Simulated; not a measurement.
# Cs2AgAuCl6, a composed functional: a self-consistent calculation at fixed positions

Program: an electronic-structure code (development build), plane waves with its own PAW datasets. The cell is disordered. It was generated, and needn't be a real material.

## Input

Lengths are in Å, energies in eV and positions fractional. Keys for the starting density, mixing and convergence are left out.

```yaml
crystal:
  lattice:
    - [7.182999, -1.272231, 0.561572]
    - [0.713686, 6.212466, -0.150985]
    - [0.348876, 1.61378, 6.792864]
  atoms:
    - { symbol: Cs, position: [0.948856, 0.562554, 0.456835] }
    - { symbol: Cs, position: [0.710521, 0.098187, 0.022853] }
    - { symbol: Ag, position: [0.215091, 0.075079, 0.931159] }
    - { symbol: Au, position: [0.242092, 0.103407, 0.49041] }
    - { symbol: Cl, position: [0.321463, 0.508122, 0.732751] }
    - { symbol: Cl, position: [0.271416, 0.62972, 0.054128] }
    - { symbol: Cl, position: [0.577042, 0.546526, 0.184347] }
    - { symbol: Cl, position: [0.627592, 0.65614, 0.812268] }
    - { symbol: Cl, position: [0.412413, 0.757065, 0.400411] }
    - { symbol: Cl, position: [0.609986, 0.068703, 0.551967] }
kpoints:
  mp_grid: { grid: [3, 3, 3], shift: [0.5, 0.0, 0.0] }
magnetization:
  spin_polarized: false
scf:
  occupations: { method: fermi_dirac, width: 0.1016 }
  lower_state_search: "off"
hamiltonian:
  pseudopotentials: { kind: paw }
  xc: { exchange: rpw86, correlation: pbe }
basis:
  ecutwfc: 420
```

## Result

- Free energy: -38888.5578 eV per cell, -3888.8558 eV per atom (its zero depends on the PAW datasets)
- Energy extrapolated to zero smearing: -38888.4391 eV per cell
- Valence electrons: 98
- k-points at the start of the run: 14
- Spin: not polarised

Electrons near each atom are the smooth valence density's integral over a sphere (radii in Å: Cs 1.40, Ag 1.40, Au 1.40, Cl 1.28). The spheres may overlap, only waves up to 11 Å⁻¹ are summed, and the values aren't ionic charges.

| Atom | Electrons |
|---|---|
| Cs 1 | 6.67 |
| Cs 2 | 6.66 |
| Ag 3 | 17.77 |
| Au 4 | 17.57 |
| Cl 5 | 6.10 |
| Cl 6 | 6.12 |
| Cl 7 | 6.14 |
| Cl 8 | 6.14 |
| Cl 9 | 6.11 |
| Cl 10 | 6.13 |

Long-wave Fourier components of the smooth valence density, as the integral over the cell of the density times exp(-iG·r), in electrons:

| h k l | d, Å | Re | Im |
|---|---|---|---|
| 1 0 0 | 7.266 | -13.9 | -28.8 |
| 0 0 1 | 6.799 | -2.18 | 5.92 |
| 0 1 0 | 6.093 | 14.4 | -4.38 |
| 1 0 1 | 5.230 | 5.53 | 2.54 |
| 0 1 1 | 5.127 | 3.98 | 6.82 |
| 1 -1 0 | 4.870 | 12.6 | -9.49 |
| 1 0 -1 | 4.736 | -5.91 | 1.56 |
| 1 1 0 | 4.490 | -6.37 | -23.1 |
| 1 1 1 | 4.200 | 16.0 | -4.21 |
| 1 -1 -1 | 4.178 | 5.69 | -2.77 |
| 0 1 -1 | 4.114 | -5.56 | -3.35 |
| 1 -1 1 | 3.772 | 7.21 | 12.3 |
| 2 0 0 | 3.633 | -28.7 | -11.1 |
| 1 1 -1 | 3.415 | 12.4 | 4.92 |

This state isn't known to be the ground state.
